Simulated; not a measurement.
# PtRb2Br6, B3LYP5: a self-consistent calculation at fixed positions

Program: an electronic-structure code (development build), plane waves with its own PAW datasets. The cell is a known structure type with other elements put in, at an estimated volume. It was generated, and needn't be a real material.

## Input

Lengths are in Å, energies in eV and positions fractional. Keys for the starting density, mixing and convergence are left out.

```yaml
crystal:
  lattice:
    - [0.0, 5.101796, 5.101796]
    - [5.101796, 0.0, 5.101796]
    - [5.101796, 5.101796, 0.0]
  atoms:
    - { symbol: Pt, position: [0.0, 0.0, 0.0] }
    - { symbol: Rb, position: [0.25, 0.25, 0.25] }
    - { symbol: Rb, position: [0.75, 0.75, 0.75] }
    - { symbol: Br, position: [0.765, 0.235, 0.235] }
    - { symbol: Br, position: [0.235, 0.765, 0.235] }
    - { symbol: Br, position: [0.235, 0.765, 0.765] }
    - { symbol: Br, position: [0.765, 0.235, 0.765] }
    - { symbol: Br, position: [0.235, 0.235, 0.765] }
    - { symbol: Br, position: [0.765, 0.765, 0.235] }
kpoints:
  mp_grid: { grid: [2, 2, 2], shift: [0, 0, 0] }
magnetization:
  spin_polarized: false
scf:
  occupations: { method: fermi_dirac }
hamiltonian:
  pseudopotentials: { kind: paw }
  xc: b3lyp5
basis:
  ecutwfc: 420
```

## Result

The hybrid ran on the mesh above. Its free energy and density were then corrected to a 3×3×3 mesh, by adding the change that a BLYP run showed between the two meshes.

- Free energy: -35828.2174 eV per cell, -3980.9130 eV per atom (its zero depends on the PAW datasets)
- Valence electrons: 78
- k-points at the start of the run: 3
- Spin: not polarised

Electrons near each atom are the smooth valence density's integral over a sphere (radii in Å: Pt 1.40, Rb 1.40, Br 1.40). The spheres may overlap, only waves up to 11 Å⁻¹ are summed, and the values aren't ionic charges.

| Atom | Electrons |
|---|---|
| Pt 1 | 17.32 |
| Rb 2 | 7.45 |
| Rb 3 | 7.45 |
| Br 4 | 6.19 |
| Br 5 | 6.19 |
| Br 6 | 6.19 |
| Br 7 | 6.19 |
| Br 8 | 6.19 |
| Br 9 | 6.19 |

Long-wave Fourier components of the smooth valence density, as its integral over the cell times exp(-iG·r), in electrons:

| h k l | d, Å | Re | Im |
|---|---|---|---|
| 0 0 1 | 5.891 | 18.6 | 0.00 |
| 0 1 0 | 5.891 | 18.6 | 0.00 |
| 1 0 0 | 5.891 | 18.6 | 0.00 |
| 1 1 1 | 5.891 | 18.6 | 0.00 |
| 0 1 1 | 5.102 | 12.1 | 0.00 |
| 1 0 1 | 5.102 | 12.1 | 0.00 |
| 1 1 0 | 5.102 | 12.1 | 0.00 |
| 0 1 -1 | 3.607 | 15.0 | 0.00 |
| 1 0 -1 | 3.607 | 15.0 | 0.00 |
| 1 1 2 | 3.607 | 15.0 | 0.00 |
| 1 2 1 | 3.607 | 15.0 | 0.00 |
| 1 -1 0 | 3.607 | 15.0 | 0.00 |
| 2 1 1 | 3.607 | 15.0 | 0.00 |
| 0 1 2 | 3.076 | 10.5 | 0.00 |

This state isn't known to be the ground state.
